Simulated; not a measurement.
# TlKSe2, PBEsol: a self-consistent calculation at fixed positions

Program: an electronic-structure code (development build), plane waves with its own PAW datasets. The cell is a known structure type with other elements put in, then strained and with its atoms displaced. It was generated, and needn't be a real material.

## Input

Lengths are in Å, energies in eV and positions fractional. Keys for the starting density, mixing and convergence are left out.

```yaml
crystal:
  lattice:
    - [2.103068, 3.664269, -0.070258]
    - [-1.953083, 3.577675, -0.118975]
    - [0.03689, -2.60883, 7.531127]
  atoms:
    - { symbol: Tl, position: [0.999829, 0.006931, 0.996744] }
    - { symbol: K, position: [0.487854, 0.500329, 0.504069] }
    - { symbol: Se, position: [0.766588, 0.723223, 0.206872] }
    - { symbol: Se, position: [0.238001, 0.28044, 0.788753] }
kpoints:
  mp_grid: { grid: [5, 5, 3], shift: [0.0, 0.0, 0.0] }
magnetization:
  spin_polarized: false
scf:
  occupations: { method: fermi_dirac, width: 0.118 }
  lower_state_search: "off"
hamiltonian:
  pseudopotentials: { kind: paw }
  xc: pbesol
basis:
  ecutwfc: 420
```

## Result

- Free energy: -23662.2959 eV per cell, -5915.5740 eV per atom (its zero depends on the PAW datasets)
- Energy extrapolated to zero smearing: -23662.2896 eV per cell
- Valence electrons: 54
- k-points at the start of the run: 38
- Spin: not polarised

Electrons near each atom are the smooth valence density's integral over a sphere (radii in Å: Tl 1.40, K 1.40, Se 1.40). The spheres may overlap, only waves up to 11 Å⁻¹ are summed, and the values aren't ionic charges.

| Atom | Electrons |
|---|---|
| Tl 1 | 11.20 |
| K 2 | 7.89 |
| Se 3 | 14.98 |
| Se 4 | 14.99 |

Long-wave Fourier components of the smooth valence density, as its integral over the cell times exp(-iG·r), in electrons:

| h k l | d, Å | Re | Im |
|---|---|---|---|
| 0 0 1 | 7.459 | 11.2 | 0.54 |
| 0 0 2 | 3.729 | -7.20 | -0.56 |
| 1 1 -1 | 3.599 | -1.71 | -0.93 |
| 1 0 0 | 3.554 | 4.47 | -0.47 |
| 1 0 -1 | 3.432 | -8.81 | 1.05 |
| 0 1 0 | 3.407 | -2.08 | -0.28 |
| 1 1 0 | 3.388 | -10.1 | 0.69 |
| 0 1 -1 | 3.361 | -10.1 | 0.23 |
| 1 1 -2 | 3.112 | 32.6 | -1.03 |
| 1 0 1 | 3.023 | 33.5 | 0.39 |
| 0 1 1 | 2.890 | 30.8 | -0.24 |
| 1 0 -2 | 2.811 | -10.1 | -0.36 |
| 0 1 -2 | 2.808 | -5.15 | -0.51 |
| 1 1 1 | 2.742 | -5.37 | -0.28 |

This state isn't known to be the ground state.
